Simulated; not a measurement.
# PbCl3Cs, Hartree-Fock: a self-consistent calculation at fixed positions

Program: an electronic-structure code (development build), plane waves with its own PAW datasets. The cell matches entry 1530111 of the Crystallography Open Database, at 1.019 times its volume per atom.

## Input

Lengths are in Å, energies in eV and positions fractional. Keys for the starting density, mixing and convergence are left out.

```yaml
crystal:
  lattice:
    - [5.63992689, 0.0, 0.0]
    - [0.0, 5.63992689, 0.0]
    - [0.0, 0.0, 5.63992689]
  atoms:
    - { symbol: Pb, position: [0.5, 0.5, 0.5] }
    - { symbol: Cl, position: [0.0, 0.5, 0.5] }
    - { symbol: Cl, position: [0.5, 0.0, 0.5] }
    - { symbol: Cl, position: [0.5, 0.5, 0.0] }
    - { symbol: Cs, position: [0.0, 0.0, 0.0] }
kpoints:
  mp_grid: { grid: [2, 2, 2], shift: [0, 0, 0] }
magnetization:
  spin_polarized: false
scf:
  occupations: { method: fermi_dirac }
hamiltonian:
  pseudopotentials: { kind: paw }
  xc: hf
basis:
  ecutwfc: 420
```

## Result

The hybrid ran on the mesh above. Its free energy and density were then corrected to a 3×3×3 mesh, by adding the change that a PBE run showed between the two meshes.

- Free energy: -20580.9730 eV per cell, -4116.1946 eV per atom (its zero depends on the PAW datasets)
- Valence electrons: 44
- k-points at the start of the run: 4
- Spin: not polarised

Electrons near each atom are the smooth valence density's integral over a sphere (radii in Å: Pb 1.40, Cl 1.28, Cs 1.40). The spheres may overlap, only waves up to 11 Å⁻¹ are summed, and the values aren't ionic charges.

| Atom | Electrons |
|---|---|
| Pb 1 | 11.74 |
| Cl 2 | 6.27 |
| Cl 3 | 6.27 |
| Cl 4 | 6.27 |
| Cs 5 | 6.64 |

Long-wave Fourier components of the smooth valence density, as its integral over the cell times exp(-iG·r), in electrons:

| h k l | d, Å | Re | Im |
|---|---|---|---|
| 0 0 1 | 5.640 | -10.8 | 0.00 |
| 0 1 0 | 5.640 | -10.8 | 0.00 |
| 1 0 0 | 5.640 | -10.8 | 0.00 |
| 0 1 1 | 3.988 | 9.04 | 0.00 |
| 0 1 -1 | 3.988 | 9.04 | 0.00 |
| 1 0 1 | 3.988 | 9.04 | 0.00 |
| 1 0 -1 | 3.988 | 9.04 | 0.00 |
| 1 1 0 | 3.988 | 9.04 | 0.00 |
| 1 -1 0 | 3.988 | 9.04 | 0.00 |
| 1 1 1 | 3.256 | 7.33 | 0.00 |
| 1 1 -1 | 3.256 | 7.33 | 0.00 |
| 1 -1 1 | 3.256 | 7.33 | 0.00 |
| 1 -1 -1 | 3.256 | 7.33 | 0.00 |
| 0 0 2 | 2.820 | 19.3 | 0.00 |

This state isn't known to be the ground state.
